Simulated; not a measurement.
# Tm4S6, PBE: a self-consistent calculation at fixed positions

Program: an electronic-structure code (development build), plane waves with its own PAW datasets. The cell matches entry 9007753 of the Crystallography Open Database, at 1.026 times its volume per atom.

## Input

Lengths are in Å, energies in eV and positions fractional. Keys for the starting density, mixing and convergence are left out.

```yaml
crystal:
  lattice:
    - [6.826508, 0.0, 0.0]
    - [-3.413254, 5.91193, 0.0]
    - [-3.413254, 1.97064, 6.131219]
  atoms:
    - { symbol: Tm, position: [0.35007, 0.64993, 0.05021] }
    - { symbol: Tm, position: [0.14993, 0.85007, 0.44979] }
    - { symbol: Tm, position: [0.64993, 0.35007, 0.94979] }
    - { symbol: Tm, position: [0.85007, 0.14993, 0.55021] }
    - { symbol: S, position: [0.5526, 0.75, 0.75] }
    - { symbol: S, position: [0.25, 0.0526, 0.75] }
    - { symbol: S, position: [0.9474, 0.4474, 0.75] }
    - { symbol: S, position: [0.4474, 0.25, 0.25] }
    - { symbol: S, position: [0.75, 0.9474, 0.25] }
    - { symbol: S, position: [0.0526, 0.5526, 0.25] }
kpoints:
  mp_grid: { grid: [3, 3, 3], shift: [0.0, 0.0, 0.5] }
magnetization:
  spin_polarized: false
scf:
  occupations: { method: fermi_dirac }
  lower_state_search: "off"
hamiltonian:
  pseudopotentials: { kind: paw }
  xc: pbe
basis:
  ecutwfc: 420
```

## Result

- Free energy: -57074.9912 eV per cell, -5707.4991 eV per atom (its zero depends on the PAW datasets)
- Energy extrapolated to zero smearing: -57074.2088 eV per cell
- Valence electrons: 128
- k-points at the start of the run: 6
- Spin: not polarised

Electrons near each atom are the smooth valence density's integral over a sphere (radii in Å: Tm 1.40, S 1.32). The spheres may overlap, only waves up to 11 Å⁻¹ are summed, and the values aren't ionic charges.

| Atom | Electrons |
|---|---|
| Tm 1 | 20.82 |
| Tm 2 | 20.82 |
| Tm 3 | 20.82 |
| Tm 4 | 20.82 |
| S 5 | 5.36 |
| S 6 | 5.36 |
| S 7 | 5.36 |
| S 8 | 5.36 |
| S 9 | 5.36 |
| S 10 | 5.36 |

Long-wave Fourier components of the smooth valence density, as its integral over the cell times exp(-iG·r), in electrons:

| h k l | d, Å | Re | Im |
|---|---|---|---|
| 0 1 1 | 4.973 | -27.1 | 0.00 |
| 1 0 -1 | 4.973 | -27.1 | 0.00 |
| 1 -1 0 | 4.973 | -27.1 | 0.00 |
| 1 -1 -2 | 3.630 | -53.4 | 0.00 |
| 0 1 -1 | 3.630 | -53.4 | 0.00 |
| 1 0 1 | 3.630 | -53.4 | 0.00 |
| 2 -1 -1 | 3.413 | 57.8 | 0.00 |
| 1 1 0 | 3.413 | 57.8 | 0.00 |
| 1 -2 -1 | 3.413 | 57.8 | 0.00 |
| 0 0 2 | 3.066 | 34.9 | 0.00 |
| 1 1 1 | 2.982 | 13.2 | 0.00 |
| 1 -2 -2 | 2.982 | -13.2 | 0.00 |
| 2 -1 0 | 2.982 | -13.2 | 0.00 |
| 2 -1 -2 | 2.982 | 13.2 | 0.00 |

This state isn't known to be the ground state.
